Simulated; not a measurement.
# CCl4, r2SCAN: a self-consistent calculation at fixed positions

Program: an electronic-structure code (development build), plane waves with its own PAW datasets. The system is an isolated atom, molecule or cluster in a periodic box.

## Input

Lengths are in Å, energies in eV and positions fractional. Keys for the starting density, mixing and convergence are left out.

```yaml
crystal:
  lattice:
    - [10.715203, 0.0, 0.0]
    - [0.0, 10.537039, 0.0]
    - [0.0, 0.0, 10.25165]
  atoms:
    - { symbol: C, position: [0.516008068, 0.49750495, 0.514164114] }
    - { symbol: Cl, position: [0.573689845, 0.369671888, 0.614272711] }
    - { symbol: Cl, position: [0.518845447, 0.630328112, 0.620037048] }
    - { symbol: Cl, position: [0.636474722, 0.512136495, 0.379962952] }
    - { symbol: Cl, position: [0.363525278, 0.472462222, 0.463961134] }
kpoints:
  mp_grid: { grid: [1, 1, 1], shift: [0.0, 0.0, 0.0] }
magnetization:
  spin_polarized: false
scf:
  occupations: { method: fermi_dirac }
  lower_state_search: "off"
hamiltonian:
  pseudopotentials: { kind: paw }
  xc: r2scan
basis:
  ecutwfc: 500
```

## Result

- Free energy: -4586.5321 eV per cell, -917.3064 eV per atom (its zero depends on the PAW datasets)
- Energy extrapolated to zero smearing: -4586.5321 eV per cell
- Valence electrons: 32
- k-points at the start of the run: 1
- Spin: not polarised

Electrons near each atom are the smooth valence density's integral over a sphere (radii in Å: C 1.06, Cl 1.28). The spheres may overlap, only waves up to 11 Å⁻¹ are summed, and the values aren't ionic charges.

| Atom | Electrons |
|---|---|
| C 1 | 4.05 |
| Cl 2 | 6.32 |
| Cl 3 | 6.35 |
| Cl 4 | 6.21 |
| Cl 5 | 6.37 |

Long-wave Fourier components of the smooth valence density, as its integral over the cell times exp(-iG·r), in electrons:

| h k l | d, Å | Re | Im |
|---|---|---|---|
| 1 0 0 | 10.715 | -24.9 | 4.15 |
| 0 1 0 | 10.537 | -25.8 | -0.69 |
| 0 0 1 | 10.252 | -24.7 | 3.17 |
| 1 1 0 | 7.513 | 20.0 | -2.85 |
| 1 -1 0 | 7.513 | 19.3 | -2.89 |
| 1 0 1 | 7.407 | 18.9 | -6.34 |
| 1 0 -1 | 7.407 | 19.3 | 2.54 |
| 0 1 1 | 7.348 | 20.2 | 0.40 |
| 0 1 -1 | 7.348 | 20.2 | 1.30 |
| 1 1 1 | 6.060 | -15.6 | 3.97 |
| 1 1 -1 | 6.060 | -15.2 | -2.41 |
| 1 -1 1 | 6.060 | -16.1 | 1.95 |
| 1 -1 -1 | 6.060 | -14.4 | 0.71 |
| 2 0 0 | 5.358 | 10.3 | -6.38 |

This state isn't known to be the ground state.
